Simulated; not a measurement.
# La4Co4O6Se4, PBE +U: a self-consistent calculation at fixed positions

Program: an electronic-structure code (development build), plane waves with its own PAW datasets. The cell matches entry 4103720 of the Crystallography Open Database, at 0.968 times its volume per atom.

## Input

Lengths are in Å, energies in eV and positions fractional. Keys for the starting density, mixing and convergence are left out.

```yaml
crystal:
  lattice:
    - [0.0, 0.0, 18.18479234]
    - [4.01689019, 0.0, 0.0]
    - [0.0, 4.01689019, 0.0]
  atoms:
    - { symbol: La, position: [0.18344, 0.5, 0.5] }
    - { symbol: La, position: [0.68344, 0.0, 0.0] }
    - { symbol: La, position: [0.31656, 0.0, 0.0] }
    - { symbol: La, position: [0.81656, 0.5, 0.5] }
    - { symbol: Co, position: [0.0, 0.5, 0.0], spin: 3.0 }
    - { symbol: Co, position: [0.5, 0.0, 0.5], spin: 3.0 }
    - { symbol: Co, position: [0.0, 0.0, 0.5], spin: -3.0 }
    - { symbol: Co, position: [0.5, 0.5, 0.0], spin: -3.0 }
    - { symbol: O, position: [0.25, 0.5, 0.0] }
    - { symbol: O, position: [0.75, 0.0, 0.5] }
    - { symbol: O, position: [0.25, 0.0, 0.5] }
    - { symbol: O, position: [0.75, 0.5, 0.0] }
    - { symbol: O, position: [0.0, 0.5, 0.5] }
    - { symbol: O, position: [0.5, 0.0, 0.0] }
    - { symbol: Se, position: [0.09516, 0.0, 0.0] }
    - { symbol: Se, position: [0.59516, 0.5, 0.5] }
    - { symbol: Se, position: [0.40484, 0.5, 0.5] }
    - { symbol: Se, position: [0.90484, 0.0, 0.0] }
kpoints:
  mp_grid: { grid: [1, 5, 5], shift: [0.0, 0.5, 0.5] }
magnetization:
  spin_polarized: true
scf:
  occupations: { method: cold, width: 0.0941 }
hamiltonian:
  pseudopotentials: { kind: paw }
  xc: pbe
  hubbard:
    projectors: all-electron-ortho-atomic
    sites: [{ species: Co, l: d, u_eff: 6.55 }]
basis:
  ecutwfc: 420
```

## Result

- Free energy: -70797.4870 eV per cell, -3933.1937 eV per atom (its zero depends on the PAW datasets)
- Energy extrapolated to zero smearing: -70797.4870 eV per cell
- Valence electrons: 212
- k-points at the start of the run: 9
- Spin: collinear

Electrons near each atom are the smooth valence density's integral over a sphere (radii in Å: La 1.40, Co 1.39, O 0.95, Se 1.40). The spheres may overlap, only waves up to 11 Å⁻¹ are summed, and the values aren't ionic charges. The spin moments are the program's own, from other spheres that don't overlap.

| Atom | Electrons | Spin moment, μB |
|---|---|---|
| La 1 | 8.32 | 0.00 |
| La 2 | 8.32 | 0.00 |
| La 3 | 8.32 | 0.00 |
| La 4 | 8.32 | 0.00 |
| Co 5 | 16.37 | 2.49 |
| Co 6 | 16.37 | 2.49 |
| Co 7 | 16.37 | -2.49 |
| Co 8 | 16.37 | -2.49 |
| O 9 | 5.75 | 0.00 |
| O 10 | 5.75 | 0.00 |
| O 11 | 5.75 | 0.00 |
| O 12 | 5.75 | 0.00 |
| O 13 | 5.76 | 0.00 |
| O 14 | 5.76 | 0.00 |
| Se 15 | 15.22 | 0.00 |
| Se 16 | 15.22 | 0.00 |
| Se 17 | 15.22 | 0.00 |
| Se 18 | 15.22 | 0.00 |

Long-wave Fourier components of the smooth valence density, as its integral over the cell times exp(-iG·r), in electrons:

| h k l | d, Å | Re | Im |
|---|---|---|---|
| 2 0 0 | 9.092 | 49.8 | 0.00 |
| 4 0 0 | 4.546 | 48.6 | 0.00 |
| 1 0 1 | 3.922 | 22.2 | 0.00 |
| 1 0 -1 | 3.922 | 22.2 | 0.00 |
| 1 1 0 | 3.922 | 22.2 | 0.00 |
| 1 -1 0 | 3.922 | 22.2 | 0.00 |
| 3 0 1 | 3.348 | -1.64 | 0.00 |
| 3 0 -1 | 3.348 | -1.64 | 0.00 |
| 3 1 0 | 3.348 | -1.64 | 0.00 |
| 3 -1 0 | 3.348 | -1.64 | 0.00 |
| 6 0 0 | 3.031 | 14.3 | 0.00 |
| 0 1 1 | 2.840 | -0.37 | 0.00 |
| 0 1 -1 | 2.840 | -0.37 | 0.00 |
| 2 1 1 | 2.711 | -15.8 | 0.00 |

This state isn't known to be the ground state.
